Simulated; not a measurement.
# Dy2P2O8, a composed functional: a self-consistent calculation at fixed positions

Program: an electronic-structure code (development build), plane waves with its own PAW datasets. The cell is a slab in vacuum. It was generated, and needn't be a real material.

## Input

Lengths are in Å, energies in eV and positions fractional. Keys for the starting density, mixing and convergence are left out.

```yaml
crystal:
  lattice:
    - [5.913703, 0.0, 0.0]
    - [1.763975, 5.571353, 0.0]
    - [0.0, 0.0, 20.41400055]
  atoms:
    - { symbol: Dy, position: [0.106165, 0.135722, 0.5836191] }
    - { symbol: Dy, position: [0.301306, 0.323083, 0.4163809] }
    - { symbol: P, position: [0.493775, 0.552221, 0.52858773] }
    - { symbol: P, position: [0.897289, 0.919536, 0.47896975] }
    - { symbol: O, position: [0.335505, 0.353572, 0.52926923] }
    - { symbol: O, position: [0.026725, 0.67128, 0.4370692] }
    - { symbol: O, position: [0.53894, 0.561076, 0.45816495] }
    - { symbol: O, position: [0.659136, 0.00979, 0.44170449] }
    - { symbol: O, position: [0.060611, 0.088075, 0.47221329] }
    - { symbol: O, position: [0.751925, 0.416067, 0.56988887] }
    - { symbol: O, position: [0.864884, 0.90447, 0.55019838] }
    - { symbol: O, position: [0.389099, 0.788738, 0.57111908] }
kpoints:
  mp_grid: { grid: [3, 3, 1], shift: [0.0, 0.5, 0.0] }
magnetization:
  spin_polarized: false
scf:
  occupations: { method: fermi_dirac }
  lower_state_search: "off"
hamiltonian:
  pseudopotentials: { kind: paw }
  xc: { exchange: rpbe, correlation: vwn5 }
efield:
  axis: 3
  dipole_correction: true
  amplitude: -0.083
basis:
  ecutwfc: 420
```

## Result

- Free energy: -27556.3573 eV per cell, -2296.3631 eV per atom (its zero depends on the PAW datasets)
- Energy extrapolated to zero smearing: -27555.9915 eV per cell
- Valence electrons: 98
- k-points at the start of the run: 5
- Spin: not polarised

Electrons near each atom are the smooth valence density's integral over a sphere (radii in Å: Dy 1.40, P 1.39, O 0.95). The spheres may overlap, only waves up to 11 Å⁻¹ are summed, and the values aren't ionic charges.

| Atom | Electrons |
|---|---|
| Dy 1 | 17.84 |
| Dy 2 | 17.77 |
| P 3 | 8.41 |
| P 4 | 9.32 |
| O 5 | 5.79 |
| O 6 | 5.78 |
| O 7 | 5.96 |
| O 8 | 5.87 |
| O 9 | 5.89 |
| O 10 | 5.72 |
| O 11 | 5.96 |
| O 12 | 5.84 |

Long-wave Fourier components of the smooth valence density, as its integral over the cell times exp(-iG·r), in electrons:

| h k l | d, Å | Re | Im |
|---|---|---|---|
| 0 0 1 | 20.414 | -89.0 | 1.31 |
| 0 0 2 | 10.207 | 64.6 | -2.06 |
| 0 0 3 | 6.805 | -31.9 | 1.90 |
| 1 0 0 | 5.638 | 6.01 | -19.5 |
| 0 1 0 | 5.571 | 3.57 | -19.5 |
| 1 0 1 | 5.434 | -7.53 | 23.0 |
| 1 0 -1 | 5.434 | -2.73 | 10.2 |
| 0 1 1 | 5.375 | -3.83 | 23.5 |
| 0 1 -1 | 5.375 | -2.57 | 9.56 |
| 0 0 4 | 5.104 | -0.46 | -0.83 |
| 1 0 2 | 4.935 | 6.72 | -19.3 |
| 1 0 -2 | 4.935 | -1.11 | 1.83 |
| 0 1 2 | 4.890 | 3.14 | -20.4 |
| 0 1 -2 | 4.890 | 1.28 | 2.78 |

This state isn't known to be the ground state.
